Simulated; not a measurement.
# Mg5Ni4P4, r2SCAN: a self-consistent calculation at fixed positions

Program: an electronic-structure code (development build), plane waves with its own PAW datasets. The cell is disordered. It was generated, and needn't be a real material.

## Input

Lengths are in Å, energies in eV and positions fractional. Keys for the starting density, mixing and convergence are left out.

```yaml
crystal:
  lattice:
    - [5.64109, 0.663002, -0.303046]
    - [0.946167, 5.933157, -0.563146]
    - [-0.031798, -0.289358, 5.696068]
  atoms:
    - { symbol: Mg, position: [0.483086, 0.071133, 0.974825] }
    - { symbol: Mg, position: [0.777548, 0.2137, 0.765083] }
    - { symbol: Mg, position: [0.745838, 0.653801, 0.848] }
    - { symbol: Mg, position: [0.046048, 0.138527, 0.112927] }
    - { symbol: Mg, position: [0.523914, 0.06675, 0.423401] }
    - { symbol: Ni, position: [0.926022, 0.811565, 0.548163] }
    - { symbol: Ni, position: [0.720249, 0.58879, 0.263001] }
    - { symbol: Ni, position: [0.109575, 0.716159, 0.085528] }
    - { symbol: Ni, position: [0.178268, 0.447718, 0.366957] }
    - { symbol: P, position: [0.185201, 0.385924, 0.818644] }
    - { symbol: P, position: [0.308578, 0.785176, 0.437989] }
    - { symbol: P, position: [0.104938, 0.144305, 0.522208] }
    - { symbol: P, position: [0.532085, 0.472163, 0.542469] }
kpoints:
  mp_grid: { grid: [4, 3, 3], shift: [0.0, 0.0, 0.0] }
magnetization:
  spin_polarized: false
scf:
  occupations: { method: fermi_dirac }
  lower_state_search: "off"
hamiltonian:
  pseudopotentials: { kind: paw }
  xc: r2scan
basis:
  ecutwfc: 500
```

## Result

- Free energy: -36044.1336 eV per cell, -2772.6257 eV per atom (its zero depends on the PAW datasets)
- Energy extrapolated to zero smearing: -36044.0275 eV per cell
- Valence electrons: 142
- k-points at the start of the run: 19
- Spin: not polarised

Electrons near each atom are the smooth valence density's integral over a sphere (radii in Å: Mg 1.40, Ni 1.38, P 1.39). The spheres may overlap, only waves up to 11 Å⁻¹ are summed, and the values aren't ionic charges.

| Atom | Electrons |
|---|---|
| Mg 1 | 9.22 |
| Mg 2 | 9.70 |
| Mg 3 | 9.42 |
| Mg 4 | 9.42 |
| Mg 5 | 9.56 |
| Ni 6 | 17.86 |
| Ni 7 | 17.66 |
| Ni 8 | 17.76 |
| Ni 9 | 18.16 |
| P 10 | 4.88 |
| P 11 | 5.35 |
| P 12 | 5.26 |
| P 13 | 5.20 |

Long-wave Fourier components of the smooth valence density, as its integral over the cell times exp(-iG·r), in electrons:

| h k l | d, Å | Re | Im |
|---|---|---|---|
| 0 1 0 | 5.751 | -11.7 | 17.0 |
| 0 0 1 | 5.642 | -9.73 | -21.2 |
| 1 0 0 | 5.467 | 23.3 | 5.30 |
| 1 1 0 | 4.634 | -17.8 | 17.9 |
| 0 1 -1 | 4.322 | -4.72 | -17.8 |
| 1 0 -1 | 3.979 | 15.7 | 1.73 |
| 1 0 1 | 3.875 | -16.1 | -7.28 |
| 1 1 -1 | 3.830 | 11.8 | -23.2 |
| 0 1 1 | 3.786 | 12.1 | 16.0 |
| 1 -1 0 | 3.518 | 2.66 | -15.7 |
| 1 1 1 | 3.375 | 2.96 | -3.95 |
| 1 -1 1 | 3.074 | -13.2 | -8.19 |
| 1 -1 -1 | 2.903 | -12.2 | -6.25 |
| 1 2 0 | 2.885 | -6.53 | 5.49 |

This state isn't known to be the ground state.
